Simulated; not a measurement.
# ReTi, a composed functional: a self-consistent calculation at fixed positions

Program: an electronic-structure code (development build), plane waves with its own PAW datasets. The cell matches entry 1523516 of the Crystallography Open Database, at 0.970 times its volume per atom.

## Input

Lengths are in Å, energies in eV and positions fractional. Keys for the starting density, mixing and convergence are left out.

```yaml
crystal:
  lattice:
    - [3.086628, 0.0, 0.0]
    - [0.0, 3.086628, 0.0]
    - [0.0, 0.0, 3.086628]
  atoms:
    - { symbol: Re, position: [0.0, 0.0, 0.0] }
    - { symbol: Ti, position: [0.5, 0.5, 0.5] }
kpoints:
  mp_grid: { grid: [6, 6, 6], shift: [0.5, 0.5, 0.5] }
magnetization:
  spin_polarized: false
scf:
  occupations: { method: fermi_dirac }
  lower_state_search: "off"
hamiltonian:
  pseudopotentials: { kind: paw }
  xc:
    exchange: { pbe: { weight: 1.0, kappa: 1.227, mu: 0.2041 } }
    correlation: pbesol
basis:
  ecutwfc: 420
```

## Result

- Free energy: -13370.1287 eV per cell, -6685.0643 eV per atom (its zero depends on the PAW datasets)
- Energy extrapolated to zero smearing: -13370.1122 eV per cell
- Valence electrons: 27
- k-points at the start of the run: 10
- Spin: not polarised

Electrons near each atom are the smooth valence density's integral over a sphere (radii in Å: Re 1.40, Ti 1.40). The spheres may overlap, only waves up to 11 Å⁻¹ are summed, and the values aren't ionic charges.

| Atom | Electrons |
|---|---|
| Re 1 | 13.85 |
| Ti 2 | 11.46 |

Long-wave Fourier components of the smooth valence density, as its integral over the cell times exp(-iG·r), in electrons:

| h k l | d, Å | Re | Im |
|---|---|---|---|
| 0 0 1 | 3.087 | 0.99 | 0.00 |
| 0 1 0 | 3.087 | 0.99 | 0.00 |
| 1 0 0 | 3.087 | 0.99 | 0.00 |
| 0 1 1 | 2.183 | 10.6 | 0.00 |
| 0 1 -1 | 2.183 | 10.6 | 0.00 |
| 1 0 1 | 2.183 | 10.6 | 0.00 |
| 1 0 -1 | 2.183 | 10.6 | 0.00 |
| 1 1 0 | 2.183 | 10.6 | 0.00 |
| 1 -1 0 | 2.183 | 10.6 | 0.00 |
| 1 1 1 | 1.782 | -0.53 | 0.00 |
| 1 1 -1 | 1.782 | -0.53 | 0.00 |
| 1 -1 1 | 1.782 | -0.53 | 0.00 |
| 1 -1 -1 | 1.782 | -0.53 | 0.00 |
| 0 0 2 | 1.543 | 5.58 | 0.00 |

This state isn't known to be the ground state.
